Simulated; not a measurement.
# Co4Cl2, a composed functional: a self-consistent calculation at fixed positions

Program: an electronic-structure code (development build), plane waves with its own PAW datasets. The cell is a known structure type with other elements put in, at an estimated volume. It was generated, and needn't be a real material.

## Input

Lengths are in Å, energies in eV and positions fractional. Keys for the starting density, mixing and convergence are left out.

```yaml
crystal:
  lattice:
    - [0.0, 3.587244, 3.587244]
    - [3.587244, 0.0, 3.587244]
    - [3.587244, 3.587244, 0.0]
  atoms:
    - { symbol: Co, position: [0.625, 0.625, 0.625] }
    - { symbol: Co, position: [0.125, 0.625, 0.625] }
    - { symbol: Co, position: [0.625, 0.625, 0.125] }
    - { symbol: Co, position: [0.625, 0.125, 0.625] }
    - { symbol: Cl, position: [0.0, 0.0, 0.0] }
    - { symbol: Cl, position: [0.25, 0.25, 0.25] }
kpoints:
  mp_grid: { grid: [4, 4, 4], shift: [0.0, 0.0, 0.0] }
magnetization:
  spin_polarized: false
scf:
  occupations: { method: gaussian, width: 0.0153 }
  lower_state_search: "off"
hamiltonian:
  pseudopotentials: { kind: paw }
  xc: { exchange: { rpw86: 0.83, slater: 0.17 }, correlation: pbe }
basis:
  ecutwfc: 420
```

## Result

- Free energy: -22688.6978 eV per cell, -3781.4496 eV per atom (its zero depends on the PAW datasets)
- Energy extrapolated to zero smearing: -22688.6950 eV per cell
- Valence electrons: 82
- k-points at the start of the run: 8
- Spin: not polarised

Electrons near each atom are the smooth valence density's integral over a sphere (radii in Å: Co 1.39, Cl 1.28). The spheres may overlap, only waves up to 11 Å⁻¹ are summed, and the values aren't ionic charges.

| Atom | Electrons |
|---|---|
| Co 1 | 16.38 |
| Co 2 | 16.38 |
| Co 3 | 16.38 |
| Co 4 | 16.38 |
| Cl 5 | 6.12 |
| Cl 6 | 6.12 |

Long-wave Fourier components of the smooth valence density, as its integral over the cell times exp(-iG·r), in electrons:

| h k l | d, Å | Re | Im |
|---|---|---|---|
| 0 0 1 | 4.142 | -15.4 | 15.4 |
| 0 1 0 | 4.142 | -15.4 | 15.4 |
| 1 0 0 | 4.142 | -15.4 | 15.4 |
| 1 1 1 | 4.142 | -15.4 | -15.4 |
| 0 1 -1 | 2.537 | 5.38 | 0.00 |
| 1 0 -1 | 2.537 | 5.38 | 0.00 |
| 1 1 2 | 2.537 | 5.38 | 0.00 |
| 1 2 1 | 2.537 | 5.38 | 0.00 |
| 1 -1 0 | 2.537 | 5.38 | 0.00 |
| 2 1 1 | 2.537 | 5.38 | 0.00 |
| 0 1 2 | 2.163 | 16.2 | 16.2 |
| 0 2 1 | 2.163 | 16.2 | 16.2 |
| 1 0 2 | 2.163 | 16.2 | 16.2 |
| 1 1 -1 | 2.163 | 16.2 | -16.2 |

This state isn't known to be the ground state.
